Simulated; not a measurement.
# SnDyCu2, r2SCAN: a self-consistent calculation at fixed positions

Program: an electronic-structure code (development build), plane waves with its own PAW datasets. The cell is a known structure type with other elements put in, then strained and with its atoms displaced. It was generated, and needn't be a real material.

## Input

Lengths are in Å, energies in eV and positions fractional. Keys for the starting density, mixing and convergence are left out.

```yaml
crystal:
  lattice:
    - [-0.054685, 3.142947, 3.133417]
    - [3.235445, -0.125486, 3.204218]
    - [3.257244, 3.235547, -0.147285]
  atoms:
    - { symbol: Sn, position: [0.487003, 0.514336, 0.499783] }
    - { symbol: Dy, position: [0.992894, 0.010554, 0.002929] }
    - { symbol: Cu, position: [0.25166, 0.246802, 0.246783] }
    - { symbol: Cu, position: [0.751005, 0.760634, 0.747931] }
kpoints:
  mp_grid: { grid: [5, 5, 5], shift: [0.5, 0.0, 0.0] }
magnetization:
  spin_polarized: false
scf:
  occupations: { method: fermi_dirac }
  lower_state_search: standard
hamiltonian:
  pseudopotentials: { kind: paw }
  xc: r2scan
basis:
  ecutwfc: 500
```

## Result

- Free energy: -29915.8913 eV per cell, -7478.9728 eV per atom (its zero depends on the PAW datasets)
- Energy extrapolated to zero smearing: -29915.7342 eV per cell
- Valence electrons: 72
- k-points at the start of the run: 63
- Spin: not polarised

Electrons near each atom are the smooth valence density's integral over a sphere (radii in Å: Sn 1.40, Dy 1.40, Cu 1.40). The spheres may overlap, only waves up to 11 Å⁻¹ are summed, and the values aren't ionic charges.

| Atom | Electrons |
|---|---|
| Sn 1 | 12.39 |
| Dy 2 | 18.04 |
| Cu 3 | 18.64 |
| Cu 4 | 18.63 |

Long-wave Fourier components of the smooth valence density, as its integral over the cell times exp(-iG·r), in electrons:

| h k l | d, Å | Re | Im |
|---|---|---|---|
| 0 0 1 | 3.860 | 5.01 | -0.28 |
| 0 1 0 | 3.825 | 6.28 | -0.12 |
| 1 0 0 | 3.715 | 4.77 | -0.14 |
| 1 1 1 | 3.632 | 3.35 | -0.48 |
| 0 1 1 | 3.273 | -8.19 | -1.72 |
| 1 0 1 | 3.246 | -8.20 | 0.83 |
| 1 1 0 | 3.236 | -8.15 | 0.60 |
| 0 1 -1 | 2.373 | 42.4 | -2.11 |
| 1 0 -1 | 2.329 | 41.8 | 0.50 |
| 1 -1 0 | 2.318 | 41.5 | 2.56 |
| 1 1 2 | 2.292 | 41.3 | -0.58 |
| 1 2 1 | 2.274 | 40.8 | -2.60 |
| 2 1 1 | 2.219 | 40.1 | -0.09 |
| 1 1 -1 | 2.002 | 4.33 | -0.02 |

This state isn't known to be the ground state.
